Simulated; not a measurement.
# RbVO3, r2SCAN0: a self-consistent calculation at fixed positions

Program: an electronic-structure code (development build), plane waves with its own PAW datasets. The cell is a known structure type with other elements put in, at an estimated volume. It was generated, and needn't be a real material.

## Input

Lengths are in Å, energies in eV and positions fractional. Keys for the starting density, mixing and convergence are left out.

```yaml
crystal:
  lattice:
    - [-3.90585716, 0.0, 0.0]
    - [0.0, -2.84679681, 2.86782315]
    - [0.0, 2.84679681, 2.86782315]
  atoms:
    - { symbol: Rb, position: [0.0, 0.02736, 0.02736] }
    - { symbol: V, position: [0.5, 0.5057, 0.5057], spin: 2.0 }
    - { symbol: O, position: [0.0, 0.5487, 0.5487] }
    - { symbol: O, position: [0.5, 0.0581, 0.5403] }
    - { symbol: O, position: [0.5, 0.5403, 0.0581] }
kpoints:
  mp_grid: { grid: [3, 3, 3], shift: [0, 0, 0] }
magnetization:
  spin_polarized: true
scf:
  occupations: { method: fermi_dirac, width: 0.0164 }
hamiltonian:
  pseudopotentials: { kind: paw }
  xc: r2scan0
basis:
  ecutwfc: 500
```

## Result

The hybrid ran on the mesh above. Its free energy and density were then corrected to a 5×5×5 mesh, by adding the change that an r2SCAN run showed between the two meshes.

- Free energy: -7899.7455 eV per cell, -1579.9491 eV per atom (its zero depends on the PAW datasets)
- Valence electrons: 40
- k-points at the start of the run: 8
- Spin: collinear, with every site's spin moment under 0.01 μB

Electrons near each atom are the smooth valence density's integral over a sphere (radii in Å: Rb 1.40, V 1.40, O 0.95). The spheres may overlap, only waves up to 11 Å⁻¹ are summed, and the values aren't ionic charges.

| Atom | Electrons |
|---|---|
| Rb 1 | 7.58 |
| V 2 | 12.95 |
| O 3 | 5.68 |
| O 4 | 5.67 |
| O 5 | 5.67 |

Long-wave Fourier components of the smooth valence density, as the integral over the cell of the density times exp(-iG·r), in electrons:

| h k l | d, Å | Re | Im |
|---|---|---|---|
| 0 0 1 | 4.041 | -9.03 | 0.31 |
| 0 1 0 | 4.041 | -9.03 | 0.31 |
| 1 0 0 | 3.906 | -8.85 | 0.00 |
| 0 1 1 | 2.868 | 7.95 | 0.78 |
| 0 1 -1 | 2.847 | 7.30 | 0.00 |
| 1 0 1 | 2.808 | 7.39 | 0.90 |
| 1 0 -1 | 2.808 | 7.39 | -0.90 |
| 1 1 0 | 2.808 | 7.39 | 0.90 |
| 1 -1 0 | 2.808 | 7.39 | -0.90 |
| 1 1 1 | 2.312 | 4.85 | -6.80 |
| 1 -1 -1 | 2.312 | 4.85 | 6.80 |
| 1 1 -1 | 2.301 | 6.94 | 0.00 |
| 1 -1 1 | 2.301 | 6.94 | 0.00 |
| 0 0 2 | 2.020 | 14.8 | -6.34 |

This state isn't known to be the ground state. A hybrid can settle in a wrong state on a partly filled d or f shell, so these values are doubtful.
